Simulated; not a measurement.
# O2F, a composed functional: a self-consistent calculation at fixed positions

Program: an electronic-structure code (development build), plane waves with its own PAW datasets. The cell is a known structure type with other elements put in, at an estimated volume. It was generated, and needn't be a real material.

## Input

Lengths are in Å, energies in eV and positions fractional. Keys for the starting density, mixing and convergence are left out.

```yaml
crystal:
  lattice:
    - [0.0, 2.383562, 2.383562]
    - [2.383562, 0.0, 2.383562]
    - [2.383562, 2.383562, 0.0]
  atoms:
    - { symbol: O, position: [0.25, 0.25, 0.25] }
    - { symbol: O, position: [0.75, 0.75, 0.75] }
    - { symbol: F, position: [0.0, 0.0, 0.0] }
kpoints:
  mp_grid: { grid: [6, 6, 6], shift: [0.0, 0.0, 0.0] }
magnetization:
  spin_polarized: false
scf:
  occupations: { method: gaussian, width: 0.0203 }
  lower_state_search: "off"
hamiltonian:
  pseudopotentials: { kind: paw }
  xc:
    exchange: { pbe: { weight: 1.0, kappa: 0.67, mu: 0.2458 } }
    correlation: lda
basis:
  ecutwfc: 420
```

## Result

- Free energy: -1956.9482 eV per cell, -652.3161 eV per atom (its zero depends on the PAW datasets)
- Energy extrapolated to zero smearing: -1956.9473 eV per cell
- Valence electrons: 19
- k-points at the start of the run: 16
- Spin: not polarised

Electrons near each atom are the smooth valence density's integral over a sphere (radii in Å: O 0.95, F 0.96). The spheres may overlap, only waves up to 11 Å⁻¹ are summed, and the values aren't ionic charges.

| Atom | Electrons |
|---|---|
| O 1 | 5.11 |
| O 2 | 5.11 |
| F 3 | 6.44 |

Long-wave Fourier components of the smooth valence density, as its integral over the cell times exp(-iG·r), in electrons:

| h k l | d, Å | Re | Im |
|---|---|---|---|
| 0 0 1 | 2.752 | 5.04 | 0.00 |
| 0 1 0 | 2.752 | 5.04 | 0.00 |
| 1 0 0 | 2.752 | 5.04 | 0.00 |
| 1 1 1 | 2.752 | 5.04 | 0.00 |
| 0 1 1 | 2.384 | -2.41 | 0.00 |
| 1 0 1 | 2.384 | -2.41 | 0.00 |
| 1 1 0 | 2.384 | -2.41 | 0.00 |
| 1 2 1 | 1.685 | 7.56 | 0.00 |
| 2 1 1 | 1.685 | 7.56 | 0.00 |
| 0 1 -1 | 1.685 | 7.56 | 0.00 |
| 1 0 -1 | 1.685 | 7.56 | 0.00 |
| 1 1 2 | 1.685 | 7.56 | 0.00 |
| 1 -1 0 | 1.685 | 7.56 | 0.00 |
| 0 1 2 | 1.437 | 2.45 | 0.00 |

This state isn't known to be the ground state.
